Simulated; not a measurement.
# P2Rb2H4O8, LDA: a self-consistent calculation at fixed positions

Program: an electronic-structure code (development build), plane waves with its own PAW datasets. The cell is strained, with displaced atoms. It was generated, and needn't be a real material.

## Input

Lengths are in Å, energies in eV and positions fractional. Keys for the starting density, mixing and convergence are left out.

```yaml
crystal:
  lattice:
    - [6.469207, 0.092731, 4.820216]
    - [0.067678, 6.262651, 0.034663]
    - [-1.458715, 0.008197, 4.54812]
  atoms:
    - { symbol: P, position: [0.257429, 0.749445, 0.279387] }
    - { symbol: P, position: [0.758448, 0.261535, 0.716323] }
    - { symbol: Rb, position: [0.265647, 0.239493, 0.791244] }
    - { symbol: Rb, position: [0.738403, 0.737621, 0.195309] }
    - { symbol: H, position: [0.405117, 0.739246, 0.820081] }
    - { symbol: H, position: [0.585515, 0.240679, 0.196416] }
    - { symbol: O, position: [0.416837, 0.748737, 0.007752] }
    - { symbol: O, position: [0.61049, 0.248102, 0.012397] }
    - { symbol: O, position: [0.322517, 0.742655, 0.52847] }
    - { symbol: O, position: [0.665612, 0.247406, 0.488316] }
    - { symbol: H, position: [0.985442, 0.486252, 0.496557] }
    - { symbol: H, position: [0.002369, 0.02116, 0.508698] }
    - { symbol: O, position: [0.11733, 0.544014, 0.299321] }
    - { symbol: O, position: [0.869757, 0.055604, 0.721349] }
    - { symbol: O, position: [0.877651, 0.461028, 0.703723] }
    - { symbol: O, position: [0.14297, 0.935086, 0.281781] }
kpoints:
  mp_grid: { grid: [3, 3, 4], shift: [0.0, 0.5, 0.5] }
magnetization:
  spin_polarized: false
scf:
  occupations: { method: fermi_dirac, width: 0.0317 }
  lower_state_search: "off"
hamiltonian:
  pseudopotentials: { kind: paw }
  xc: lda
basis:
  ecutwfc: 420
```

## Result

- Free energy: -12304.8318 eV per cell, -769.0520 eV per atom (its zero depends on the PAW datasets)
- Energy extrapolated to zero smearing: -12304.8318 eV per cell
- Valence electrons: 80
- k-points at the start of the run: 18
- Spin: not polarised

Electrons near each atom are the smooth valence density's integral over a sphere (radii in Å: P 1.39, Rb 1.40, H 0.66, O 0.95). The spheres may overlap, only waves up to 11 Å⁻¹ are summed, and the values aren't ionic charges.

| Atom | Electrons |
|---|---|
| P 1 | 10.15 |
| P 2 | 9.61 |
| Rb 3 | 7.42 |
| Rb 4 | 7.43 |
| H 5 | 1.12 |
| H 6 | 1.44 |
| O 7 | 6.11 |
| O 8 | 6.18 |
| O 9 | 5.94 |
| O 10 | 5.86 |
| H 11 | 0.92 |
| H 12 | 0.64 |
| O 13 | 5.77 |
| O 14 | 5.88 |
| O 15 | 5.92 |
| O 16 | 5.96 |

Long-wave Fourier components of the smooth valence density, as its integral over the cell times exp(-iG·r), in electrons:

| h k l | d, Å | Re | Im |
|---|---|---|---|
| 1 0 0 | 7.631 | 0.16 | 0.39 |
| 0 1 0 | 6.261 | -1.00 | 0.36 |
| 1 1 0 | 4.897 | 14.0 | -1.22 |
| 1 -1 0 | 4.785 | -16.0 | -0.90 |
| 1 0 1 | 4.595 | -16.4 | 2.08 |
| 0 0 1 | 4.519 | -3.54 | -0.01 |
| 2 0 0 | 3.815 | -16.5 | -0.19 |
| 1 1 1 | 3.722 | -2.73 | -1.00 |
| 1 -1 1 | 3.687 | 3.44 | 1.39 |
| 0 1 -1 | 3.671 | -16.5 | -0.08 |
| 0 1 1 | 3.657 | 19.0 | 1.10 |
| 2 0 1 | 3.534 | -16.9 | -0.24 |
| 1 0 -1 | 3.431 | -1.84 | 0.67 |
| 2 1 0 | 3.293 | -11.8 | 0.30 |

This state isn't known to be the ground state.
